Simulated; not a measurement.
# Ca3LuSi4Rh4, PBE: a self-consistent calculation at fixed positions

Program: an electronic-structure code (development build), plane waves with its own PAW datasets. The cell is a crystal's, with a point defect. It was generated, and needn't be a real material.

## Input

Lengths are in Å, energies in eV and positions fractional. Keys for the starting density, mixing and convergence are left out.

```yaml
crystal:
  lattice:
    - [6.686491, 0.068486, -0.178671]
    - [0.040589, 4.376232, -0.051785]
    - [-0.199105, -0.09737, 7.770293]
  atoms:
    - { symbol: Ca, position: [0.035988, 0.24342, 0.674741] }
    - { symbol: Lu, position: [0.477124, 0.770699, 0.195583] }
    - { symbol: Ca, position: [0.519861, 0.274917, 0.816471] }
    - { symbol: Ca, position: [0.000141, 0.735218, 0.320435] }
    - { symbol: Si, position: [0.265948, 0.280906, 0.385871] }
    - { symbol: Si, position: [0.239836, 0.746175, 0.901712] }
    - { symbol: Si, position: [0.77469, 0.274483, 0.120769] }
    - { symbol: Si, position: [0.747509, 0.753614, 0.623815] }
    - { symbol: Rh, position: [0.150801, 0.238148, 0.069926] }
    - { symbol: Rh, position: [0.353044, 0.750823, 0.553812] }
    - { symbol: Rh, position: [0.656622, 0.25645, 0.440664] }
    - { symbol: Rh, position: [0.858363, 0.749074, 0.951444] }
kpoints:
  mp_grid: { grid: [3, 4, 3], shift: [0.0, 0.5, 0.5] }
magnetization:
  spin_polarized: false
scf:
  occupations: { method: fermi_dirac }
  lower_state_search: "off"
hamiltonian:
  pseudopotentials: { kind: paw }
  xc: pbe
basis:
  ecutwfc: 420
```

## Result

- Free energy: -48345.7394 eV per cell, -4028.8116 eV per atom (its zero depends on the PAW datasets)
- Energy extrapolated to zero smearing: -48345.5976 eV per cell
- Valence electrons: 139
- k-points at the start of the run: 18
- Spin: not polarised

Electrons near each atom are the smooth valence density's integral over a sphere (radii in Å: Ca 1.40, Lu 1.40, Si 1.40, Rh 1.40). The spheres may overlap, only waves up to 11 Å⁻¹ are summed, and the values aren't ionic charges.

| Atom | Electrons |
|---|---|
| Ca 1 | 8.60 |
| Lu 2 | 22.88 |
| Ca 3 | 8.57 |
| Ca 4 | 8.67 |
| Si 5 | 3.47 |
| Si 6 | 3.34 |
| Si 7 | 3.34 |
| Si 8 | 3.26 |
| Rh 9 | 16.23 |
| Rh 10 | 16.22 |
| Rh 11 | 16.18 |
| Rh 12 | 16.17 |

Long-wave Fourier components of the smooth valence density, as its integral over the cell times exp(-iG·r), in electrons:

| h k l | d, Å | Re | Im |
|---|---|---|---|
| 0 0 1 | 7.761 | 3.53 | -16.6 |
| 1 0 0 | 6.679 | -12.8 | -4.15 |
| 1 0 -1 | 5.198 | 18.1 | -11.9 |
| 1 0 1 | 4.937 | 12.5 | 11.4 |
| 0 1 0 | 4.375 | 0.78 | 13.2 |
| 0 0 2 | 3.880 | 11.1 | -9.45 |
| 0 1 -1 | 3.850 | -11.6 | 7.00 |
| 0 1 1 | 3.773 | 15.1 | 2.35 |
| 1 1 0 | 3.691 | 1.58 | -13.8 |
| 1 -1 0 | 3.629 | -3.66 | 10.5 |
| 1 0 -2 | 3.434 | 33.8 | -2.50 |
| 1 1 -1 | 3.398 | -16.7 | -4.12 |
| 2 0 0 | 3.339 | 15.6 | 2.28 |
| 1 -1 -1 | 3.298 | 17.4 | -4.41 |

This state isn't known to be the ground state.
